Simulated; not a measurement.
# WOBr4, a composed functional: a self-consistent calculation at fixed positions

Program: an electronic-structure code (development build), plane waves with its own PAW datasets. The cell is a known structure type with other elements put in, then strained and with its atoms displaced. It was generated, and needn't be a real material.

## Input

Lengths are in Å, energies in eV and positions fractional. Keys for the starting density, mixing and convergence are left out.

```yaml
crystal:
  lattice:
    - [-0.040852, -0.098861, 4.281976]
    - [4.338668, -4.525323, 2.202555]
    - [4.421404, 4.567207, -2.289269]
  atoms:
    - { symbol: W, position: [0.979866, 0.998125, 0.013008] }
    - { symbol: O, position: [0.553176, 0.978673, 0.999247] }
    - { symbol: Br, position: [0.325474, 0.817355, 0.319784] }
    - { symbol: Br, position: [0.121958, 0.664005, 0.800723] }
    - { symbol: Br, position: [0.860901, 0.192018, 0.680181] }
    - { symbol: Br, position: [0.999992, 0.313025, 0.179594] }
kpoints:
  mp_grid: { grid: [3, 2, 2], shift: [0, 0, 0] }
magnetization:
  spin_polarized: false
scf:
  occupations: { method: fermi_dirac, width: 0.0513 }
hamiltonian:
  pseudopotentials: { kind: paw }
  xc:
    exchange: pbe
    correlation: pbe
    exx: [{ coeff: 0.398, omega: 1.17 }, { coeff: 0.115 }]
basis:
  ecutwfc: 420
```

## Result

The hybrid ran on the mesh above. Its free energy and density were then corrected to a 5×3×3 mesh, by adding the change that a PBE run showed between the two meshes.

- Free energy: -22094.9248 eV per cell, -3682.4875 eV per atom (its zero depends on the PAW datasets)
- Valence electrons: 48
- k-points at the start of the run: 8
- Spin: not polarised

Electrons near each atom are the smooth valence density's integral over a sphere (radii in Å: W 1.40, O 0.95, Br 1.40). The spheres may overlap, only waves up to 11 Å⁻¹ are summed, and the values aren't ionic charges.

| Atom | Electrons |
|---|---|
| W 1 | 12.74 |
| O 2 | 5.64 |
| Br 3 | 6.21 |
| Br 4 | 6.10 |
| Br 5 | 6.09 |
| Br 6 | 6.26 |

Long-wave Fourier components of the smooth valence density, as the integral over the cell of the density times exp(-iG·r), in electrons:

| h k l | d, Å | Re | Im |
|---|---|---|---|
| 0 0 1 | 6.300 | 16.6 | -0.48 |
| 0 1 0 | 6.245 | 16.4 | 0.39 |
| 0 1 -1 | 4.493 | 11.8 | 2.08 |
| 0 1 1 | 4.379 | 12.0 | -1.36 |
| 1 1 -1 | 3.934 | 9.71 | 1.04 |
| 1 0 -1 | 3.873 | 9.82 | -0.33 |
| 1 1 0 | 3.815 | 9.61 | -1.93 |
| 1 0 0 | 3.795 | 11.7 | -0.45 |
| 0 0 2 | 3.150 | 3.43 | -1.82 |
| 0 2 0 | 3.122 | 3.81 | 1.02 |
| 1 1 -2 | 3.002 | 2.37 | 4.18 |
| 1 2 -1 | 2.963 | -6.03 | 6.45 |
| 1 0 -2 | 2.958 | -5.67 | 8.52 |
| 1 2 0 | 2.896 | 0.62 | 0.42 |

This state isn't known to be the ground state.
